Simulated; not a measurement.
# CuO2K2Cl2, PBE: a self-consistent calculation at fixed positions

Program: an electronic-structure code (development build), plane waves with its own PAW datasets. The cell is a known structure type with other elements put in, then strained and with its atoms displaced. It was generated, and needn't be a real material.

## Input

Lengths are in Å, energies in eV and positions fractional. Keys for the starting density, mixing and convergence are left out.

```yaml
crystal:
  lattice:
    - [0.050434, 4.023648, -0.020978]
    - [4.047493, 0.050434, 0.019198]
    - [2.011781, 2.077671, -8.005333]
  atoms:
    - { symbol: Cu, position: [0.973788, 0.020076, 0.028924] }
    - { symbol: O, position: [0.513987, 0.017118, 0.992921] }
    - { symbol: O, position: [0.999968, 0.520551, 0.000711] }
    - { symbol: K, position: [0.418542, 0.405758, 0.222473] }
    - { symbol: K, position: [0.595717, 0.602159, 0.798355] }
    - { symbol: Cl, position: [0.170285, 0.211376, 0.627165] }
    - { symbol: Cl, position: [0.770408, 0.834735, 0.37988] }
kpoints:
  mp_grid: { grid: [5, 5, 3], shift: [0.0, 0.0, 0.5] }
magnetization:
  spin_polarized: false
scf:
  occupations: { method: fermi_dirac }
  lower_state_search: "off"
hamiltonian:
  pseudopotentials: { kind: paw }
  xc: pbe
basis:
  ecutwfc: 420
```

## Result

- Free energy: -12995.1415 eV per cell, -1856.4488 eV per atom (its zero depends on the PAW datasets)
- Energy extrapolated to zero smearing: -12994.9804 eV per cell
- Valence electrons: 63
- k-points at the start of the run: 38
- Spin: not polarised

Electrons near each atom are the smooth valence density's integral over a sphere (radii in Å: Cu 1.40, O 0.95, K 1.40, Cl 1.28). The spheres may overlap, only waves up to 11 Å⁻¹ are summed, and the values aren't ionic charges.

| Atom | Electrons |
|---|---|
| Cu 1 | 18.52 |
| O 2 | 5.49 |
| O 3 | 5.49 |
| K 4 | 7.93 |
| K 5 | 7.93 |
| Cl 6 | 6.07 |
| Cl 7 | 6.10 |

Long-wave Fourier components of the smooth valence density, as its integral over the cell times exp(-iG·r), in electrons:

| h k l | d, Å | Re | Im |
|---|---|---|---|
| 0 0 1 | 8.004 | 24.0 | -3.05 |
| 0 0 2 | 4.002 | 14.2 | -3.79 |
| 0 1 0 | 3.932 | 9.11 | -2.15 |
| 0 1 1 | 3.914 | 9.30 | -4.20 |
| 1 0 1 | 3.911 | 11.1 | 1.60 |
| 1 0 0 | 3.892 | 7.96 | 4.07 |
| 0 1 -1 | 3.239 | 11.7 | 1.77 |
| 1 0 2 | 3.228 | 12.7 | -5.01 |
| 0 1 2 | 3.209 | 11.0 | -5.86 |
| 1 0 -1 | 3.196 | 10.6 | 4.34 |
| 1 1 1 | 2.889 | 21.5 | -1.96 |
| 1 -1 0 | 2.818 | 20.4 | 5.27 |
| 1 1 2 | 2.718 | 1.67 | -3.53 |
| 1 1 0 | 2.717 | 4.61 | 1.45 |

This state isn't known to be the ground state.
